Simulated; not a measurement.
# SnSe4Pd2Zn, r2SCAN: a self-consistent calculation at fixed positions

Program: an electronic-structure code (development build), plane waves with its own PAW datasets. The cell is a known structure type with other elements put in, then strained and with its atoms displaced. It was generated, and needn't be a real material.

## Input

Lengths are in Å, energies in eV and positions fractional. Keys for the starting density, mixing and convergence are left out.

```yaml
crystal:
  lattice:
    - [0.076432, 5.550822, 0.125924]
    - [5.420639, 0.076432, -0.003878]
    - [2.7524, 2.68813, -5.608986]
  atoms:
    - { symbol: Sn, position: [0.529019, 0.465427, 0.007503] }
    - { symbol: Se, position: [0.647297, 0.602089, 0.264657] }
    - { symbol: Se, position: [0.363587, 0.86787, 0.723381] }
    - { symbol: Se, position: [0.160567, 0.120356, 0.243386] }
    - { symbol: Se, position: [0.877687, 0.3799, 0.786299] }
    - { symbol: Pd, position: [0.798765, 0.279167, 0.466896] }
    - { symbol: Pd, position: [0.259387, 0.749488, 0.505283] }
    - { symbol: Zn, position: [0.077112, 0.026477, 0.96999] }
kpoints:
  mp_grid: { grid: [4, 4, 3], shift: [0.5, 0.0, 0.5] }
magnetization:
  spin_polarized: false
scf:
  occupations: { method: fermi_dirac, width: 0.0158 }
  lower_state_search: "off"
hamiltonian:
  pseudopotentials: { kind: paw }
  xc: r2scan
basis:
  ecutwfc: 500
```

## Result

- Free energy: -45246.5933 eV per cell, -5655.8242 eV per atom (its zero depends on the PAW datasets)
- Energy extrapolated to zero smearing: -45246.5905 eV per cell
- Valence electrons: 126
- k-points at the start of the run: 24
- Spin: not polarised

Electrons near each atom are the smooth valence density's integral over a sphere (radii in Å: Sn 1.40, Se 1.40, Pd 1.40, Zn 1.40). The spheres may overlap, only waves up to 11 Å⁻¹ are summed, and the values aren't ionic charges.

| Atom | Electrons |
|---|---|
| Sn 1 | 12.82 |
| Se 2 | 15.54 |
| Se 3 | 15.57 |
| Se 4 | 15.55 |
| Se 5 | 15.61 |
| Pd 6 | 17.62 |
| Pd 7 | 17.85 |
| Zn 8 | 11.53 |

Long-wave Fourier components of the smooth valence density, as its integral over the cell times exp(-iG·r), in electrons:

| h k l | d, Å | Re | Im |
|---|---|---|---|
| 0 0 1 | 5.666 | -9.06 | -1.79 |
| 1 0 0 | 5.071 | 1.84 | -4.91 |
| 1 0 1 | 4.895 | 4.06 | 3.53 |
| 0 1 1 | 4.893 | -5.81 | -6.12 |
| 0 1 0 | 4.884 | -5.16 | -4.25 |
| 1 1 1 | 3.931 | -9.51 | 3.82 |
| 1 -1 0 | 3.823 | -10.4 | -11.3 |
| 1 1 0 | 3.276 | 37.6 | -57.2 |
| 1 -1 -1 | 3.218 | 43.8 | 32.8 |
| 1 0 -1 | 3.189 | -3.52 | -2.11 |
| 1 1 2 | 3.185 | 44.9 | 37.2 |
| 1 -1 1 | 3.122 | 33.5 | -47.9 |
| 0 1 2 | 3.102 | 8.79 | -7.09 |
| 0 1 -1 | 3.095 | 4.81 | -10.4 |

This state isn't known to be the ground state.
